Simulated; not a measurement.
# Bi2S2, PBE: a self-consistent calculation at fixed positions

Program: an electronic-structure code (development build), plane waves with its own PAW datasets. The cell is a known structure type with other elements put in, then strained and with its atoms displaced. It was generated, and needn't be a real material.

## Input

Lengths are in Å, energies in eV and positions fractional. Keys for the starting density, mixing and convergence are left out.

```yaml
crystal:
  lattice:
    - [1.977806, 3.451477, 0.02634]
    - [-1.998726, 3.463556, 0.011724]
    - [0.032938, -2.265972, 7.071801]
  atoms:
    - { symbol: Bi, position: [0.565502, 0.470299, 0.500359] }
    - { symbol: Bi, position: [0.051151, 0.991076, 0.024062] }
    - { symbol: S, position: [0.266833, 0.19928, 0.79731] }
    - { symbol: S, position: [0.737203, 0.72791, 0.159718] }
kpoints:
  mp_grid: { grid: [5, 5, 3], shift: [0.0, 0.0, 0.0] }
magnetization:
  spin_polarized: false
scf:
  occupations: { method: fermi_dirac }
  lower_state_search: "off"
hamiltonian:
  pseudopotentials: { kind: paw }
  xc: pbe
basis:
  ecutwfc: 420
```

## Result

- Free energy: -26595.7544 eV per cell, -6648.9386 eV per atom (its zero depends on the PAW datasets)
- Energy extrapolated to zero smearing: -26595.7085 eV per cell
- Valence electrons: 42
- k-points at the start of the run: 38
- Spin: not polarised

Electrons near each atom are the smooth valence density's integral over a sphere (radii in Å: Bi 1.40, S 1.32). The spheres may overlap, only waves up to 11 Å⁻¹ are summed, and the values aren't ionic charges.

| Atom | Electrons |
|---|---|
| Bi 1 | 12.59 |
| Bi 2 | 12.97 |
| S 3 | 5.30 |
| S 4 | 5.54 |

Long-wave Fourier components of the smooth valence density, as its integral over the cell times exp(-iG·r), in electrons:

| h k l | d, Å | Re | Im |
|---|---|---|---|
| 0 0 1 | 7.084 | 4.11 | -1.30 |
| 0 0 2 | 3.542 | 13.8 | -3.86 |
| 0 1 0 | 3.411 | 0.72 | -0.99 |
| 1 1 -1 | 3.406 | -2.43 | 0.71 |
| 1 0 0 | 3.400 | -0.28 | 0.79 |
| 1 1 0 | 3.298 | 10.7 | -5.49 |
| 0 1 -1 | 3.288 | 11.6 | 2.88 |
| 1 0 -1 | 3.260 | 10.6 | -3.98 |
| 1 0 1 | 2.902 | 18.0 | -5.90 |
| 0 1 1 | 2.896 | 19.3 | 2.35 |
| 1 1 -2 | 2.883 | 18.0 | -1.51 |
| 1 1 1 | 2.697 | -2.10 | -1.86 |
| 0 1 -2 | 2.683 | -3.73 | 1.25 |
| 1 0 -2 | 2.658 | -2.19 | 3.34 |

This state isn't known to be the ground state.
